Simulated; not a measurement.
# Hg4Rb4, r2SCAN: a self-consistent calculation at fixed positions

Program: an electronic-structure code (development build), plane waves with its own PAW datasets. The cell is a known structure type with other elements put in, then strained and with its atoms displaced. It was generated, and needn't be a real material.

## Input

Lengths are in Å, energies in eV and positions fractional. Keys for the starting density, mixing and convergence are left out.

```yaml
crystal:
  lattice:
    - [6.432481, 0.052824, -0.01978]
    - [-0.267063, 6.821695, -0.001148]
    - [-1.453553, -2.064024, 6.577379]
  atoms:
    - { symbol: Hg, position: [0.199155, 0.096289, 0.280667] }
    - { symbol: Hg, position: [0.793551, 0.90943, 0.714948] }
    - { symbol: Rb, position: [0.66987, 0.789127, 0.166841] }
    - { symbol: Rb, position: [0.331939, 0.205769, 0.839365] }
    - { symbol: Hg, position: [0.870932, 0.310785, 0.05097] }
    - { symbol: Hg, position: [0.114452, 0.687725, 0.954232] }
    - { symbol: Rb, position: [0.280462, 0.650103, 0.491667] }
    - { symbol: Rb, position: [0.727318, 0.348313, 0.510981] }
kpoints:
  mp_grid: { grid: [3, 3, 3], shift: [0.0, 0.0, 0.5] }
magnetization:
  spin_polarized: false
scf:
  occupations: { method: cold, width: 0.0559 }
  lower_state_search: "off"
hamiltonian:
  pseudopotentials: { kind: paw }
  xc: r2scan
basis:
  ecutwfc: 500
```

## Result

- Free energy: -68424.8885 eV per cell, -8553.1111 eV per atom (its zero depends on the PAW datasets)
- Energy extrapolated to zero smearing: -68424.8882 eV per cell
- Valence electrons: 116
- k-points at the start of the run: 14
- Spin: not polarised

Electrons near each atom are the smooth valence density's integral over a sphere (radii in Å: Hg 1.40, Rb 1.40). The spheres may overlap, only waves up to 11 Å⁻¹ are summed, and the values aren't ionic charges.

| Atom | Electrons |
|---|---|
| Hg 1 | 18.58 |
| Hg 2 | 18.58 |
| Rb 3 | 7.48 |
| Rb 4 | 7.48 |
| Hg 5 | 18.60 |
| Hg 6 | 18.59 |
| Rb 7 | 7.48 |
| Rb 8 | 7.48 |

Long-wave Fourier components of the smooth valence density, as its integral over the cell times exp(-iG·r), in electrons:

| h k l | d, Å | Re | Im |
|---|---|---|---|
| 0 0 1 | 6.572 | 19.9 | -0.69 |
| 0 1 0 | 6.513 | 11.7 | -0.58 |
| 1 0 0 | 6.257 | 26.8 | 1.52 |
| 0 1 -1 | 5.522 | 7.71 | -0.70 |
| 1 0 -1 | 5.164 | 35.7 | 1.05 |
| 1 -1 0 | 4.749 | -4.57 | -0.14 |
| 1 1 -1 | 4.389 | 37.3 | 1.08 |
| 1 1 0 | 4.308 | 1.57 | 0.23 |
| 1 0 1 | 4.087 | 3.65 | -0.49 |
| 0 1 1 | 4.060 | -23.6 | 0.26 |
| 1 -1 1 | 3.930 | -27.3 | -2.59 |
| 1 -1 -1 | 3.773 | -11.1 | -1.46 |
| 0 1 -2 | 3.365 | -34.7 | 0.85 |
| 0 2 -1 | 3.341 | -6.60 | -2.09 |

This state isn't known to be the ground state.
